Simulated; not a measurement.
# Fe2O6Bi2, PBE +U: a self-consistent calculation at fixed positions

Program: an electronic-structure code (development build), plane waves with its own PAW datasets. The cell is a known structure type with other elements put in, at an estimated volume. It was generated, and needn't be a real material.

## Input

Lengths are in Å, energies in eV and positions fractional. Keys for the starting density, mixing and convergence are left out.

```yaml
crystal:
  lattice:
    - [3.92530117, 0.0, 0.0]
    - [0.0, 3.92530117, 0.0]
    - [0.0, 0.0, 7.85060235]
  atoms:
    - { symbol: Fe, position: [0.0, 0.0, 0.0], spin: 5.0 }
    - { symbol: Fe, position: [0.0, 0.0, 0.5], spin: -5.0 }
    - { symbol: O, position: [0.5, 0.0, 0.0] }
    - { symbol: O, position: [0.5, 0.0, 0.5] }
    - { symbol: O, position: [0.0, 0.5, 0.0] }
    - { symbol: O, position: [0.0, 0.5, 0.5] }
    - { symbol: O, position: [0.0, 0.0, 0.25] }
    - { symbol: O, position: [0.0, 0.0, 0.75] }
    - { symbol: Bi, position: [0.5, 0.5, 0.25] }
    - { symbol: Bi, position: [0.5, 0.5, 0.75] }
kpoints:
  mp_grid: { grid: [5, 5, 3], shift: [0.5, 0.5, 0.0] }
magnetization:
  spin_polarized: true
scf:
  occupations: { method: gaussian, width: 0.0955 }
hamiltonian:
  pseudopotentials: { kind: paw }
  xc: pbe
  hubbard:
    projectors: all-electron-ortho-atomic
    sites: [{ species: Fe, l: d, u_eff: 3.77 }]
basis:
  ecutwfc: 420
```

## Result

- Free energy: -37150.3544 eV per cell, -3715.0354 eV per atom (its zero depends on the PAW datasets)
- Energy extrapolated to zero smearing: -37150.3528 eV per cell
- Valence electrons: 98
- k-points at the start of the run: 12
- Spin: collinear
- Total spin moment of the cell: about 0.0 μB

Electrons near each atom are the smooth valence density's integral over a sphere (radii in Å: Fe 1.40, O 0.95, Bi 1.40). The spheres may overlap, only waves up to 11 Å⁻¹ are summed, and the values aren't ionic charges. The spin moments are the program's own, from other spheres that don't overlap.

| Atom | Electrons | Spin moment, μB |
|---|---|---|
| Fe 1 | 16.24 | 3.85 |
| Fe 2 | 16.24 | -3.85 |
| O 3 | 5.67 | 0.16 |
| O 4 | 5.67 | -0.16 |
| O 5 | 5.67 | 0.16 |
| O 6 | 5.67 | -0.16 |
| O 7 | 5.66 | 0.00 |
| O 8 | 5.66 | 0.00 |
| Bi 9 | 12.35 | 0.00 |
| Bi 10 | 12.35 | 0.00 |

Long-wave Fourier components of the smooth valence density, as its integral over the cell times exp(-iG·r), in electrons:

| h k l | d, Å | Re | Im |
|---|---|---|---|
| 0 0 2 | 3.925 | 16.0 | 0.00 |
| 0 1 0 | 3.925 | 16.0 | 0.00 |
| 1 0 0 | 3.925 | 16.0 | 0.00 |
| 0 1 2 | 2.776 | 27.1 | 0.00 |
| 0 1 -2 | 2.776 | 27.1 | 0.00 |
| 1 0 2 | 2.776 | 27.1 | 0.00 |
| 1 0 -2 | 2.776 | 27.1 | 0.00 |
| 1 1 0 | 2.776 | 27.1 | 0.00 |
| 1 -1 0 | 2.776 | 27.1 | 0.00 |
| 1 1 2 | 2.266 | -13.6 | 0.00 |
| 1 1 -2 | 2.266 | -13.6 | 0.00 |
| 1 -1 2 | 2.266 | -13.6 | 0.00 |
| 1 -1 -2 | 2.266 | -13.6 | 0.00 |
| 0 0 4 | 1.963 | 42.6 | 0.00 |

This state isn't known to be the ground state.
